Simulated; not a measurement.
# Be2O2Zn, r2SCAN: a self-consistent calculation at fixed positions

Program: an electronic-structure code (development build), plane waves with its own PAW datasets. The cell is a crystal's, with a point defect. It was generated, and needn't be a real material.

## Input

Lengths are in Å, energies in eV and positions fractional. Keys for the starting density, mixing and convergence are left out.

```yaml
crystal:
  lattice:
    - [1.527912, 2.621723, -0.01617]
    - [-1.570818, 2.646495, -0.02286]
    - [0.010854, -0.036563, 4.959928]
  atoms:
    - { symbol: Be, position: [0.325536, 0.320764, 0.001483] }
    - { symbol: Be, position: [0.650222, 0.71141, 0.465556] }
    - { symbol: O, position: [0.271208, 0.431556, 0.38003] }
    - { symbol: O, position: [0.746411, 0.693627, 0.905045] }
    - { symbol: Zn, position: [0.988219, 0.080474, 0.738149] }
kpoints:
  mp_grid: { grid: [7, 7, 4], shift: [0.0, 0.5, 0.5] }
magnetization:
  spin_polarized: false
scf:
  occupations: { method: fermi_dirac }
  lower_state_search: "off"
hamiltonian:
  pseudopotentials: { kind: paw }
  xc: r2scan
basis:
  ecutwfc: 500
```

## Result

- Free energy: -4645.8907 eV per cell, -929.1781 eV per atom (its zero depends on the PAW datasets)
- Energy extrapolated to zero smearing: -4645.8725 eV per cell
- Valence electrons: 28
- k-points at the start of the run: 98
- Spin: not polarised

Electrons near each atom are the smooth valence density's integral over a sphere (radii in Å: Be 1.31, O 0.95, Zn 1.40). The spheres may overlap, only waves up to 11 Å⁻¹ are summed, and the values aren't ionic charges.

| Atom | Electrons |
|---|---|
| Be 1 | 3.26 |
| Be 2 | 2.86 |
| O 3 | 5.76 |
| O 4 | 5.92 |
| Zn 5 | 12.69 |

Long-wave Fourier components of the smooth valence density, as its integral over the cell times exp(-iG·r), in electrons:

| h k l | d, Å | Re | Im |
|---|---|---|---|
| 0 0 1 | 4.960 | -0.32 | 9.37 |
| 0 1 0 | 2.690 | 1.49 | -1.71 |
| 1 0 0 | 2.652 | 6.85 | 0.49 |
| 1 1 0 | 2.634 | 1.66 | -0.87 |
| 0 0 2 | 2.480 | -5.27 | 6.34 |
| 0 1 -1 | 2.375 | 0.27 | -4.11 |
| 0 1 1 | 2.353 | 1.43 | 11.8 |
| 1 0 -1 | 2.342 | 4.83 | -2.08 |
| 1 1 -1 | 2.340 | -8.79 | -8.48 |
| 1 0 1 | 2.335 | -5.23 | 12.8 |
| 1 1 1 | 2.312 | 3.55 | 2.19 |
| 0 1 -2 | 1.833 | -4.02 | 7.80 |
| 1 1 -2 | 1.819 | -4.28 | 6.09 |
| 1 0 -2 | 1.815 | -5.99 | 1.64 |

This state isn't known to be the ground state.
